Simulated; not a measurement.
# Li2CuO2, a composed functional: a self-consistent calculation at fixed positions

Program: an electronic-structure code (development build), plane waves with its own PAW datasets. The cell matches entry 1006073 of the Crystallography Open Database, at 1.032 times its volume per atom.

## Input

Lengths are in Å, energies in eV and positions fractional. Keys for the starting density, mixing and convergence are left out.

```yaml
crystal:
  lattice:
    - [-1.85033794, 1.44668702, 4.7465116]
    - [1.85033794, -1.44668702, 4.7465116]
    - [1.85033794, 1.44668702, -4.7465116]
  atoms:
    - { symbol: Li, position: [0.2869, 0.7869, 0.5] }
    - { symbol: Li, position: [0.7131, 0.2131, 0.5] }
    - { symbol: Cu, position: [0.0, 0.5, 0.5], spin: 1.0 }
    - { symbol: O, position: [0.3578, 0.3578, 0.0] }
    - { symbol: O, position: [0.6422, 0.6422, 0.0] }
kpoints:
  mp_grid: { grid: [4, 3, 5], shift: [0, 0, 0] }
magnetization:
  spin_polarized: true
scf:
  occupations: { method: gaussian, width: 0.069 }
hamiltonian:
  pseudopotentials: { kind: paw }
  xc: { preset: r2scan0, exx: 0.063 }
basis:
  ecutwfc: 500
```

## Result

The hybrid ran on the mesh above. Its free energy and density were then corrected to a 6×5×8 mesh, by adding the change that an r2SCAN run showed between the two meshes.

- Free energy: -8180.4776 eV per cell, -1636.0955 eV per atom (its zero depends on the PAW datasets)
- Valence electrons: 37
- k-points at the start of the run: 31
- Spin: collinear
- Total spin moment of the cell: about 1.0 μB

Electrons near each atom are the smooth valence density's integral over a sphere (radii in Å: Li 1.40, Cu 1.40, O 0.95). The spheres may overlap, only waves up to 11 Å⁻¹ are summed, and the values aren't ionic charges. The spin moments are the program's own, from other spheres that don't overlap.

| Atom | Electrons | Spin moment, μB |
|---|---|---|
| Li 1 | 3.69 | 0.00 |
| Li 2 | 3.69 | 0.00 |
| Cu 3 | 18.89 | 0.67 |
| O 4 | 5.73 | 0.17 |
| O 5 | 5.73 | 0.17 |

Long-wave Fourier components of the smooth valence density, as its integral over the cell times exp(-iG·r), in electrons:

| h k l | d, Å | Re | Im |
|---|---|---|---|
| 1 1 -1 | 4.747 | 10.1 | 0.00 |
| 0 1 0 | 3.448 | -20.6 | 0.00 |
| 1 0 -1 | 3.448 | -20.6 | 0.00 |
| 0 1 -1 | 2.768 | 7.67 | 0.00 |
| 1 0 0 | 2.768 | 7.67 | 0.00 |
| 1 2 -1 | 2.405 | -8.20 | 0.00 |
| 2 1 -2 | 2.405 | -8.20 | 0.00 |
| 2 2 -2 | 2.373 | 8.06 | 0.00 |
| 0 0 1 | 2.279 | -8.61 | 0.00 |
| 1 -1 0 | 2.279 | -8.61 | 0.00 |
| 1 2 -2 | 2.135 | 20.0 | 0.00 |
| 2 1 -1 | 2.135 | 20.0 | 0.00 |
| 0 2 -1 | 2.055 | -10.3 | 0.00 |
| 1 1 0 | 2.055 | -10.3 | 0.00 |

This state isn't known to be the ground state.
